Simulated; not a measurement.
# TlCs2F6Bi, r2SCAN: a self-consistent calculation at fixed positions

Program: an electronic-structure code (development build), plane waves with its own PAW datasets. The cell is a slab in vacuum. It was generated, and needn't be a real material.

## Input

Lengths are in Å, energies in eV and positions fractional. Keys for the starting density, mixing and convergence are left out.

```yaml
crystal:
  lattice:
    - [6.729063, 0.0, 0.0]
    - [-0.374564, 6.822997, 0.0]
    - [0.0, 0.0, 19.88601742]
  atoms:
    - { symbol: Tl, position: [0.427773, 0.625871, 0.43102589] }
    - { symbol: Cs, position: [0.900356, 0.650619, 0.56324985] }
    - { symbol: Cs, position: [0.393419, 0.1316, 0.56285145] }
    - { symbol: F, position: [0.900322, 0.157084, 0.54305239] }
    - { symbol: F, position: [0.116509, 0.380622, 0.43263889] }
    - { symbol: F, position: [0.378028, 0.663591, 0.57256399] }
    - { symbol: F, position: [0.637547, 0.915796, 0.43809698] }
    - { symbol: F, position: [0.619603, 0.340138, 0.427591] }
    - { symbol: F, position: [0.109505, 0.891094, 0.42979024] }
    - { symbol: Bi, position: [0.892234, 0.156634, 0.42743601] }
kpoints:
  mp_grid: { grid: [3, 3, 1], shift: [0.5, 0.5, 0.0] }
magnetization:
  spin_polarized: false
scf:
  occupations: { method: fermi_dirac }
  lower_state_search: "off"
hamiltonian:
  pseudopotentials: { kind: paw }
  xc: r2scan
efield:
  axis: 3
  dipole_correction: true
basis:
  ecutwfc: 500
```

## Result

- Free energy: -40106.2016 eV per cell, -4010.6202 eV per atom (its zero depends on the PAW datasets)
- Energy extrapolated to zero smearing: -40106.2016 eV per cell
- Valence electrons: 88
- k-points at the start of the run: 5
- Spin: not polarised

Electrons near each atom are the smooth valence density's integral over a sphere (radii in Å: Tl 1.40, Cs 1.40, F 0.96, Bi 1.40). The spheres may overlap, only waves up to 11 Å⁻¹ are summed, and the values aren't ionic charges.

| Atom | Electrons |
|---|---|
| Tl 1 | 11.17 |
| Cs 2 | 6.66 |
| Cs 3 | 6.66 |
| F 4 | 6.67 |
| F 5 | 6.73 |
| F 6 | 6.65 |
| F 7 | 6.70 |
| F 8 | 6.70 |
| F 9 | 6.66 |
| Bi 10 | 12.53 |

Long-wave Fourier components of the smooth valence density, as its integral over the cell times exp(-iG·r), in electrons:

| h k l | d, Å | Re | Im |
|---|---|---|---|
| 0 0 1 | 19.886 | -79.4 | -11.8 |
| 0 0 2 | 9.943 | 56.0 | 20.7 |
| 0 1 0 | 6.823 | 2.47 | -4.23 |
| 1 0 0 | 6.719 | 1.28 | 2.70 |
| 0 0 3 | 6.629 | -24.5 | -24.6 |
| 0 1 1 | 6.454 | -6.35 | 3.03 |
| 0 1 -1 | 6.454 | 1.28 | 5.02 |
| 1 0 1 | 6.365 | 1.37 | -3.89 |
| 1 0 -1 | 6.365 | -4.20 | -1.47 |
| 0 1 2 | 5.626 | 9.04 | -1.80 |
| 0 1 -2 | 5.626 | -3.67 | -5.12 |
| 1 0 2 | 5.567 | -2.94 | 4.45 |
| 1 0 -2 | 5.567 | 6.46 | 0.76 |
| 0 0 4 | 4.971 | -6.97 | 22.8 |

This state isn't known to be the ground state.
